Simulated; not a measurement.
# FeZr, a composed functional: a self-consistent calculation at fixed positions

Program: an electronic-structure code (development build), plane waves with its own PAW datasets. The system is an isolated atom, molecule or cluster in a periodic box.

## Input

Lengths are in Å, energies in eV and positions fractional. Keys for the starting density, mixing and convergence are left out.

```yaml
crystal:
  lattice:
    - [9.402185, 0.0, 0.0]
    - [0.0, 10.982119, 0.0]
    - [0.0, 0.0, 10.392646]
  atoms:
    - { symbol: Fe, position: [0.456802657, 0.612946591, 0.425787015], spin: 4.0 }
    - { symbol: Zr, position: [0.543197343, 0.387053409, 0.574212985], spin: -2.0 }
kpoints:
  mp_grid: { grid: [1, 1, 1], shift: [0.0, 0.0, 0.0] }
magnetization:
  spin_polarized: true
scf:
  occupations: { method: fermi_dirac }
hamiltonian:
  pseudopotentials: { kind: paw }
  xc: { exchange: pbe, correlation: pbe }
basis:
  ecutwfc: 420
```

## Result

- Free energy: -8655.1335 eV per cell, -4327.5667 eV per atom (its zero depends on the PAW datasets)
- Energy extrapolated to zero smearing: -8655.0530 eV per cell
- Valence electrons: 28
- k-points at the start of the run: 1
- Spin: collinear
- Total spin moment of the cell: about 0.0 μB

Electrons near each atom are the smooth valence density's integral over a sphere (radii in Å: Fe 1.40, Zr 1.40). The spheres may overlap, only waves up to 11 Å⁻¹ are summed, and the values aren't ionic charges. The spin moments are the program's own, from other spheres that don't overlap.

| Atom | Electrons | Spin moment, μB |
|---|---|---|
| Fe 1 | 14.83 | 3.32 |
| Zr 2 | 9.89 | -1.85 |

Long-wave Fourier components of the smooth valence density, as its integral over the cell times exp(-iG·r), in electrons:

| h k l | d, Å | Re | Im |
|---|---|---|---|
| 0 1 0 | 10.982 | -20.4 | 2.89 |
| 0 0 1 | 10.393 | -23.8 | -2.01 |
| 1 0 0 | 9.402 | -25.3 | -1.22 |
| 0 1 1 | 7.548 | 24.6 | -1.12 |
| 0 1 -1 | 7.548 | 10.0 | -4.28 |
| 1 1 0 | 7.142 | 22.8 | -2.01 |
| 1 -1 0 | 7.142 | 14.2 | 3.88 |
| 1 0 1 | 6.972 | 18.6 | 3.21 |
| 1 0 -1 | 6.972 | 24.5 | -0.91 |
| 1 1 1 | 5.886 | -24.0 | -0.14 |
| 1 1 -1 | 5.886 | -15.0 | 3.80 |
| 1 -1 1 | 5.886 | -3.27 | -4.82 |
| 1 -1 -1 | 5.886 | -20.9 | -2.38 |
| 0 2 0 | 5.491 | 3.83 | -4.86 |

This state isn't known to be the ground state.
